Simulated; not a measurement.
# W6B6Tl2, PBE: a self-consistent calculation at fixed positions

Program: an electronic-structure code (development build), plane waves with its own PAW datasets. The cell is a known structure type with other elements put in, then strained and with its atoms displaced. It was generated, and needn't be a real material.

## Input

Lengths are in Å, energies in eV and positions fractional. Keys for the starting density, mixing and convergence are left out.

```yaml
crystal:
  lattice:
    - [3.364165, -0.004929, 0.065644]
    - [1.688624, -4.389945, -0.020776]
    - [-0.221944, -0.136546, -11.144411]
  atoms:
    - { symbol: W, position: [0.170977, 0.574152, 0.895204] }
    - { symbol: W, position: [0.752766, 0.44403, 0.384071] }
    - { symbol: W, position: [0.739528, 0.449369, 0.108701] }
    - { symbol: W, position: [0.177712, 0.59606, 0.587627] }
    - { symbol: B, position: [0.822303, 0.205442, 0.90589] }
    - { symbol: B, position: [0.109799, 0.806458, 0.382826] }
    - { symbol: B, position: [0.057043, 0.805982, 0.114211] }
    - { symbol: B, position: [0.922463, 0.225909, 0.571958] }
    - { symbol: W, position: [0.503379, 0.011496, 0.742762] }
    - { symbol: W, position: [0.462861, 0.006516, 0.233836] }
    - { symbol: B, position: [0.734746, 0.398265, 0.74996] }
    - { symbol: B, position: [0.17943, 0.598766, 0.244472] }
    - { symbol: Tl, position: [0.52922, 0.965807, 0.004726] }
    - { symbol: Tl, position: [0.515486, 0.000343, 0.484389] }
kpoints:
  mp_grid: { grid: [6, 4, 2], shift: [0.0, 0.0, 0.0] }
magnetization:
  spin_polarized: false
scf:
  occupations: { method: fermi_dirac }
  lower_state_search: "off"
hamiltonian:
  pseudopotentials: { kind: paw }
  xc: pbe
basis:
  ecutwfc: 420
```

## Result

- Free energy: -86119.6241 eV per cell, -6151.4017 eV per atom (its zero depends on the PAW datasets)
- Energy extrapolated to zero smearing: -86119.5009 eV per cell
- Valence electrons: 128
- k-points at the start of the run: 28
- Spin: not polarised

Electrons near each atom are the smooth valence density's integral over a sphere (radii in Å: W 1.40, B 1.15, Tl 1.40). The spheres may overlap, only waves up to 11 Å⁻¹ are summed, and the values aren't ionic charges.

| Atom | Electrons |
|---|---|
| W 1 | 12.63 |
| W 2 | 12.83 |
| W 3 | 12.82 |
| W 4 | 12.67 |
| B 5 | 3.15 |
| B 6 | 3.29 |
| B 7 | 3.54 |
| B 8 | 3.15 |
| W 9 | 12.42 |
| W 10 | 12.75 |
| B 11 | 2.91 |
| B 12 | 3.35 |
| Tl 13 | 12.40 |
| Tl 14 | 12.31 |

Long-wave Fourier components of the smooth valence density, as its integral over the cell times exp(-iG·r), in electrons:

| h k l | d, Å | Re | Im |
|---|---|---|---|
| 0 0 1 | 11.135 | 0.31 | -4.61 |
| 0 0 2 | 5.568 | 8.08 | -0.72 |
| 0 1 0 | 4.386 | 1.00 | 4.32 |
| 0 1 1 | 4.116 | -2.52 | 1.92 |
| 0 1 -1 | 4.048 | 2.75 | 0.22 |
| 0 0 3 | 3.712 | -3.90 | -1.02 |
| 0 1 2 | 3.487 | -4.73 | 1.41 |
| 0 1 -2 | 3.405 | -6.92 | 5.79 |
| 1 1 0 | 3.143 | -17.4 | 1.48 |
| 1 0 0 | 3.136 | -17.8 | 2.80 |
| 1 0 -1 | 3.055 | -12.1 | -1.48 |
| 1 1 -1 | 3.048 | 14.4 | 1.42 |
| 1 1 1 | 3.003 | -16.2 | -2.16 |
| 1 0 1 | 2.983 | 9.38 | 5.09 |

This state isn't known to be the ground state.
